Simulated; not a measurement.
# TmCl2, LDA +U with spin-orbit coupling: a self-consistent calculation at fixed positions

Program: an electronic-structure code (development build), plane waves with its own PAW datasets. The cell is a known structure type with other elements put in, at an estimated volume, with no exact symmetry. It was generated, and needn't be a real material.

## Input

Lengths are in Å, energies in eV and positions fractional. Keys for the starting density, mixing and convergence are left out.

```yaml
crystal:
  lattice:
    - [0.0, 3.35673051, 3.35673051]
    - [3.35673051, 0.0, 3.35673051]
    - [3.35673051, 3.35673051, 0.0]
  atoms:
    - { symbol: Tm, position: [0.010079654, 0.998485135, 0.991128999] }
    - { symbol: Cl, position: [0.245934738, 0.252684246, 0.250159833] }
    - { symbol: Cl, position: [0.742323104, 0.755700421, 0.75033966] }
kpoints:
  mp_grid: { grid: [5, 5, 5], shift: [0.0, 0.0, 0.0] }
magnetization:
  noncollinear: true
  spin_orbit: true
scf:
  occupations: { method: fermi_dirac, width: 0.0259 }
hamiltonian:
  pseudopotentials: { kind: paw_fr }
  xc: lda
  hubbard:
    projectors: all-electron-ortho-atomic
    sites: [{ species: Tm, l: f, u_eff: 5.09 }]
basis:
  ecutwfc: 420
```

## Result

- Free energy: -14789.9895 eV per cell, -4929.9965 eV per atom (its zero depends on the PAW datasets)
- Energy extrapolated to zero smearing: -14789.9717 eV per cell
- Valence electrons: 37
- k-points at the start of the run: 63
- Spin: spinor wavefunctions, with every site's spin moment under 0.01 μB

Electrons near each atom are the smooth valence density's integral over a sphere (radii in Å: Tm 1.40, Cl 1.28). The spheres may overlap, only waves up to 11 Å⁻¹ are summed, and the values aren't ionic charges.

| Atom | Electrons |
|---|---|
| Tm 1 | 20.84 |
| Cl 2 | 6.23 |
| Cl 3 | 6.23 |

Eigenvalues of the Hubbard occupation matrices (spin and orbital together):

- Tm 1 4f: 0.49 0.49 1.00 1.00 1.00 1.00 1.00 1.00 1.00 1.00 1.00 1.00 1.00 1.00

Long-wave Fourier components of the smooth valence density, as the integral over the cell of the density times exp(-iG·r), in electrons:

| h k l | d, Å | Re | Im |
|---|---|---|---|
| 0 1 0 | 3.876 | 18.0 | 0.17 |
| 1 0 0 | 3.876 | 17.8 | -1.14 |
| 0 0 1 | 3.876 | 17.9 | 1.00 |
| 1 1 1 | 3.876 | 17.9 | 0.03 |
| 1 1 0 | 3.357 | 8.66 | -1.00 |
| 0 1 1 | 3.357 | 8.66 | 1.34 |
| 1 0 1 | 3.357 | 8.69 | -0.42 |
| 1 2 1 | 2.374 | 18.2 | 0.08 |
| 1 -1 0 | 2.374 | 18.2 | -0.71 |
| 2 1 1 | 2.374 | 18.2 | -0.63 |
| 0 1 -1 | 2.374 | 18.2 | -0.74 |
| 1 0 -1 | 2.374 | 18.2 | -1.45 |
| 1 1 2 | 2.374 | 18.2 | 0.82 |
| 1 2 0 | 2.024 | 11.9 | -0.53 |

A later search on this cell and these settings reached a lower state, so the state above isn't the ground state. An open f shell has many self-consistent states, and a run often ends in a higher one.
